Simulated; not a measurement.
# OH2, PBE: a self-consistent calculation at fixed positions

Program: an electronic-structure code (development build), plane waves with its own PAW datasets. The system is an isolated atom, molecule or cluster in a periodic box.

## Input

Lengths are in Å, energies in eV and positions fractional. Keys for the starting density, mixing and convergence are left out.

```yaml
crystal:
  lattice:
    - [12.489534, 0.0, 0.0]
    - [0.0, 11.987366, 0.0]
    - [0.0, 0.0, 12.359111]
  atoms:
    - { symbol: O, position: [0.501901799, 0.52560397, 0.482860649] }
    - { symbol: H, position: [0.45532195, 0.47439603, 0.460126847] }
    - { symbol: H, position: [0.54467805, 0.503406139, 0.539873153] }
kpoints:
  mp_grid: { grid: [1, 1, 1], shift: [0.0, 0.0, 0.0] }
magnetization:
  spin_polarized: false
scf:
  occupations: { method: fixed }
  lower_state_search: "off"
hamiltonian:
  pseudopotentials: { kind: paw }
  xc: pbe
basis:
  ecutwfc: 420
```

## Result

- Free energy: -598.9543 eV per cell, -199.6514 eV per atom (its zero depends on the PAW datasets)
- Valence electrons: 8
- k-points at the start of the run: 1
- Spin: not polarised

Electrons near each atom are the smooth valence density's integral over a sphere (radii in Å: O 0.95, H 0.66). The spheres may overlap, only waves up to 11 Å⁻¹ are summed, and the values aren't ionic charges.

| Atom | Electrons |
|---|---|
| O 1 | 6.08 |
| H 2 | 1.27 |
| H 3 | 1.17 |

Long-wave Fourier components of the smooth valence density, as its integral over the cell times exp(-iG·r), in electrons:

| h k l | d, Å | Re | Im |
|---|---|---|---|
| 1 0 0 | 12.489 | -7.77 | 0.08 |
| 0 0 1 | 12.359 | -7.74 | -0.70 |
| 0 1 0 | 11.987 | -7.71 | 0.95 |
| 1 0 1 | 8.785 | 7.48 | 0.61 |
| 1 0 -1 | 8.785 | 7.56 | -0.76 |
| 1 1 0 | 8.648 | 7.46 | -1.01 |
| 1 -1 0 | 8.648 | 7.52 | 0.86 |
| 0 1 1 | 8.605 | 7.54 | -0.26 |
| 0 1 -1 | 8.605 | 7.37 | -1.60 |
| 1 1 1 | 7.086 | -7.26 | 0.34 |
| 1 1 -1 | 7.086 | -7.18 | 1.63 |
| 1 -1 1 | 7.086 | -7.15 | -1.50 |
| 1 -1 -1 | 7.086 | -7.40 | -0.17 |
| 2 0 0 | 6.245 | 7.14 | -0.15 |

This state isn't known to be the ground state.
